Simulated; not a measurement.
# BOH3, r2SCAN: a self-consistent calculation at fixed positions

Program: an electronic-structure code (development build), plane waves with its own PAW datasets. The system is an isolated atom, molecule or cluster in a periodic box.

## Input

Lengths are in Å, energies in eV and positions fractional. Keys for the starting density, mixing and convergence are left out.

```yaml
crystal:
  lattice:
    - [9.661061, 0.0, 0.0]
    - [0.0, 11.034772, 0.0]
    - [0.0, 0.0, 11.884517]
  atoms:
    - { symbol: B, position: [0.504771198, 0.513458538, 0.452041178] }
    - { symbol: O, position: [0.50155643, 0.544251772, 0.574332715] }
    - { symbol: H, position: [0.480328392, 0.585055536, 0.385275846] }
    - { symbol: H, position: [0.526054394, 0.414944464, 0.425074231] }
    - { symbol: H, position: [0.473945606, 0.468790903, 0.614724154] }
kpoints:
  mp_grid: { grid: [1, 1, 1], shift: [0.0, 0.0, 0.0] }
magnetization:
  spin_polarized: false
scf:
  occupations: { method: fermi_dirac }
  lower_state_search: "off"
hamiltonian:
  pseudopotentials: { kind: paw }
  xc: r2scan
basis:
  ecutwfc: 500
```

## Result

- Free energy: -772.7626 eV per cell, -154.5525 eV per atom (its zero depends on the PAW datasets)
- Energy extrapolated to zero smearing: -772.7626 eV per cell
- Valence electrons: 12
- k-points at the start of the run: 1
- Spin: not polarised

Electrons near each atom are the smooth valence density's integral over a sphere (radii in Å: B 1.15, O 0.95, H 0.66). The spheres may overlap, only waves up to 11 Å⁻¹ are summed, and the values aren't ionic charges.

| Atom | Electrons |
|---|---|
| B 1 | 3.53 |
| O 2 | 5.86 |
| H 3 | 0.84 |
| H 4 | 0.84 |
| H 5 | 0.98 |

Long-wave Fourier components of the smooth valence density, as its integral over the cell times exp(-iG·r), in electrons:

| h k l | d, Å | Re | Im |
|---|---|---|---|
| 0 0 1 | 11.884 | -10.3 | 1.36 |
| 0 1 0 | 11.035 | -11.0 | 1.80 |
| 1 0 0 | 9.661 | -11.4 | 0.06 |
| 0 1 1 | 8.086 | 8.92 | -2.91 |
| 0 1 -1 | 8.086 | 10.0 | -0.12 |
| 1 0 1 | 7.497 | 9.85 | -1.42 |
| 1 0 -1 | 7.497 | 9.76 | 1.25 |
| 1 1 0 | 7.269 | 10.6 | -1.79 |
| 1 -1 0 | 7.269 | 10.4 | 1.68 |
| 1 1 1 | 6.201 | -8.65 | 2.80 |
| 1 1 -1 | 6.201 | -9.61 | 0.26 |
| 1 -1 1 | 6.201 | -9.48 | 0.07 |
| 1 -1 -1 | 6.201 | -8.35 | -2.83 |
| 0 0 2 | 5.942 | 6.04 | -2.37 |

This state isn't known to be the ground state.
